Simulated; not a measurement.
# TmS2Rb, PBE with spin-orbit coupling: a self-consistent calculation at fixed positions

Program: an electronic-structure code (development build), plane waves with its own PAW datasets. The cell is strained, with displaced atoms. It was generated, and needn't be a real material.

## Input

Lengths are in Å, energies in eV and positions fractional. Keys for the starting density, mixing and convergence are left out.

```yaml
crystal:
  lattice:
    - [1.980115, 3.432613, -0.075239]
    - [-2.054018, 3.47528, 0.004667]
    - [-2.1807, 1.095488, 7.6871]
  atoms:
    - { symbol: Tm, position: [0.523808, 0.99023, 0.486984], spin: 2, spin_axis: [-0.27038, 0.13583, 0.95312] }
    - { symbol: S, position: [0.267018, 0.546251, 0.683485] }
    - { symbol: S, position: [0.775578, 0.469882, 0.311316] }
    - { symbol: Rb, position: [0.028941, 0.003272, 0.996693] }
kpoints:
  mp_grid: { grid: [5, 5, 3], shift: [0.0, 0.0, 0.0] }
magnetization:
  noncollinear: true
  spin_orbit: true
scf:
  occupations: { method: fermi_dirac, width: 0.0985 }
hamiltonian:
  pseudopotentials: { kind: paw_fr }
  xc: pbe
basis:
  ecutwfc: 420
```

## Result

- Free energy: -18005.4801 eV per cell, -4501.3700 eV per atom (its zero depends on the PAW datasets)
- Energy extrapolated to zero smearing: -18005.3912 eV per cell
- Valence electrons: 44
- k-points at the start of the run: 75
- Spin: spinor wavefunctions
- Total spin moment of the cell: about (-1.2, 0.7, 0.5) μB

Electrons near each atom are the smooth valence density's integral over a sphere (radii in Å: Tm 1.40, S 1.32, Rb 1.40). The spheres may overlap, only waves up to 11 Å⁻¹ are summed, and the values aren't ionic charges. The spin moments are the program's own, under a smooth weight round each atom that overlaps its neighbours', so an atom can show some of a neighbour's spin and they needn't add up to the total.

| Atom | Electrons | Spin moment (x, y, z), μB |
|---|---|---|
| Tm 1 | 20.78 | -1.08, 0.60, 0.42 |
| S 2 | 5.35 | -0.05, 0.03, 0.02 |
| S 3 | 5.42 | -0.04, 0.02, 0.02 |
| Rb 4 | 7.48 | 0.00, 0.00, 0.00 |

Long-wave Fourier components of the smooth valence density, as its integral over the cell times exp(-iG·r), in electrons:

| h k l | d, Å | Re | Im |
|---|---|---|---|
| 0 0 1 | 7.653 | -17.7 | -1.62 |
| 0 0 2 | 3.827 | 17.5 | 2.92 |
| 0 1 1 | 3.487 | -10.7 | -2.45 |
| 1 1 0 | 3.425 | -10.5 | 0.22 |
| 1 0 0 | 3.388 | -11.6 | 1.60 |
| 1 0 -1 | 3.344 | 14.9 | -3.87 |
| 0 1 0 | 3.338 | 15.1 | 1.25 |
| 1 1 1 | 3.288 | 15.0 | 0.09 |
| 0 1 2 | 3.030 | 24.3 | 3.51 |
| 1 1 -1 | 2.986 | 23.7 | -4.43 |
| 1 0 1 | 2.900 | 23.8 | -2.22 |
| 1 0 -2 | 2.818 | -7.33 | 3.25 |
| 0 1 -1 | 2.759 | -8.46 | -0.05 |
| 1 1 2 | 2.732 | -8.70 | -2.09 |

This state isn't known to be the ground state. An open f shell has many self-consistent states, and a run often ends in a higher one.
